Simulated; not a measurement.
# Co8Ti3, PBE: a self-consistent calculation at fixed positions

Program: an electronic-structure code (development build), plane waves with its own PAW datasets. The cell is a crystal's, with a point defect. It was generated, and needn't be a real material.

## Input

Lengths are in Å, energies in eV and positions fractional. Keys for the starting density, mixing and convergence are left out.

```yaml
crystal:
  lattice:
    - [-3.144649, 6.895308, 3.454241]
    - [3.401359, 0.112718, 3.485515]
    - [3.508267, 3.626558, 0.00581]
  atoms:
    - { symbol: Co, position: [0.302389, 0.934315, 0.639929] }
    - { symbol: Co, position: [0.812716, 0.449956, 0.632829] }
    - { symbol: Co, position: [0.055882, 0.683465, 0.6219] }
    - { symbol: Co, position: [0.555745, 0.179189, 0.635998] }
    - { symbol: Co, position: [0.311407, 0.972908, 0.116819] }
    - { symbol: Co, position: [0.80996, 0.441493, 0.129396] }
    - { symbol: Co, position: [0.309485, 0.431169, 0.628893] }
    - { symbol: Co, position: [0.824799, 0.942917, 0.599534] }
    - { symbol: Ti, position: [0.999058, 0.028603, 0.98264] }
    - { symbol: Ti, position: [0.500334, 0.496029, 0.99842] }
    - { symbol: Ti, position: [0.135308, 0.390299, 0.23766] }
kpoints:
  mp_grid: { grid: [3, 4, 5], shift: [0.5, 0.0, 0.5] }
magnetization:
  spin_polarized: false
scf:
  occupations: { method: fermi_dirac }
  lower_state_search: "off"
hamiltonian:
  pseudopotentials: { kind: paw }
  xc: pbe
basis:
  ecutwfc: 420
```

## Result

- Free energy: -48506.9122 eV per cell, -4409.7193 eV per atom (its zero depends on the PAW datasets)
- Energy extrapolated to zero smearing: -48506.5829 eV per cell
- Valence electrons: 172
- k-points at the start of the run: 31
- Spin: not polarised

Electrons near each atom are the smooth valence density's integral over a sphere (radii in Å: Co 1.39, Ti 1.40). The spheres may overlap, only waves up to 11 Å⁻¹ are summed, and the values aren't ionic charges.

| Atom | Electrons |
|---|---|
| Co 1 | 16.80 |
| Co 2 | 16.78 |
| Co 3 | 16.97 |
| Co 4 | 16.73 |
| Co 5 | 16.83 |
| Co 6 | 16.72 |
| Co 7 | 16.87 |
| Co 8 | 16.84 |
| Ti 9 | 10.68 |
| Ti 10 | 10.57 |
| Ti 11 | 10.72 |

Long-wave Fourier components of the smooth valence density, as its integral over the cell times exp(-iG·r), in electrons:

| h k l | d, Å | Re | Im |
|---|---|---|---|
| 1 0 0 | 7.774 | 9.47 | -9.10 |
| 1 0 1 | 4.292 | -6.67 | -7.82 |
| 0 1 1 | 4.187 | -7.06 | 1.42 |
| 0 1 0 | 4.168 | -5.98 | -9.75 |
| 1 1 1 | 4.086 | -20.5 | -33.0 |
| 0 0 1 | 4.077 | -21.0 | 33.2 |
| 1 -1 0 | 3.911 | -18.1 | -34.0 |
| 2 0 0 | 3.887 | -22.4 | 32.2 |
| 2 0 1 | 3.503 | 5.38 | 1.38 |
| 1 1 0 | 3.475 | 3.46 | 0.26 |
| 1 -1 -1 | 3.385 | 4.11 | 0.96 |
| 2 1 1 | 3.231 | 9.45 | 4.00 |
| 1 0 -1 | 3.176 | -0.37 | 2.60 |
| 2 -1 0 | 3.067 | 4.36 | 5.36 |

This state isn't known to be the ground state.
